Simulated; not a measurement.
# RuSn2Fe2, a composed functional: a self-consistent calculation at fixed positions

Program: an electronic-structure code (development build), plane waves with its own PAW datasets. The system is an isolated atom, molecule or cluster in a periodic box.

## Input

Lengths are in Å, energies in eV and positions fractional. Keys for the starting density, mixing and convergence are left out.

```yaml
crystal:
  lattice:
    - [10.144568, 0.0, 0.0]
    - [0.0, 12.226647, 0.0]
    - [0.0, 0.0, 12.400702]
  atoms:
    - { symbol: Ru, position: [0.499013604, 0.498076211, 0.491514585] }
    - { symbol: Sn, position: [0.376300387, 0.687779903, 0.492357545] }
    - { symbol: Fe, position: [0.53287296, 0.590025374, 0.307837809] }
    - { symbol: Sn, position: [0.485337523, 0.416430085, 0.692162191] }
    - { symbol: Fe, position: [0.623699613, 0.312220097, 0.504935165] }
kpoints:
  mp_grid: { grid: [1, 1, 1], shift: [0.0, 0.0, 0.0] }
magnetization:
  spin_polarized: false
scf:
  occupations: { method: fermi_dirac }
  lower_state_search: "off"
hamiltonian:
  pseudopotentials: { kind: paw }
  xc: { exchange: { rpw86: 0.31, b88: 0.69 }, correlation: pbe }
basis:
  ecutwfc: 420
```

## Result

- Free energy: -26981.9500 eV per cell, -5396.3900 eV per atom (its zero depends on the PAW datasets)
- Energy extrapolated to zero smearing: -26981.5170 eV per cell
- Valence electrons: 76
- k-points at the start of the run: 1
- Spin: not polarised

Electrons near each atom are the smooth valence density's integral over a sphere (radii in Å: Ru 1.40, Sn 1.40, Fe 1.40). The spheres may overlap, only waves up to 11 Å⁻¹ are summed, and the values aren't ionic charges.

| Atom | Electrons |
|---|---|
| Ru 1 | 14.85 |
| Sn 2 | 12.07 |
| Fe 3 | 14.99 |
| Sn 4 | 12.05 |
| Fe 5 | 14.98 |

Long-wave Fourier components of the smooth valence density, as its integral over the cell times exp(-iG·r), in electrons:

| h k l | d, Å | Re | Im |
|---|---|---|---|
| 0 0 1 | 12.401 | -54.9 | -3.01 |
| 0 1 0 | 12.227 | -51.4 | -0.58 |
| 1 0 0 | 10.145 | -63.9 | 3.36 |
| 0 1 1 | 8.706 | 49.1 | 4.11 |
| 0 1 -1 | 8.706 | 19.8 | -0.78 |
| 1 0 1 | 7.852 | 47.5 | 0.60 |
| 1 0 -1 | 7.852 | 41.3 | -5.13 |
| 1 1 0 | 7.807 | 61.3 | -1.95 |
| 1 -1 0 | 7.807 | 30.0 | -2.42 |
| 1 1 1 | 6.607 | -62.8 | -1.40 |
| 1 1 -1 | 6.607 | -29.8 | 1.42 |
| 1 -1 1 | 6.607 | -2.65 | -0.77 |
| 1 -1 -1 | 6.607 | -23.9 | 5.74 |
| 0 0 2 | 6.200 | 20.7 | 3.55 |

This state isn't known to be the ground state.
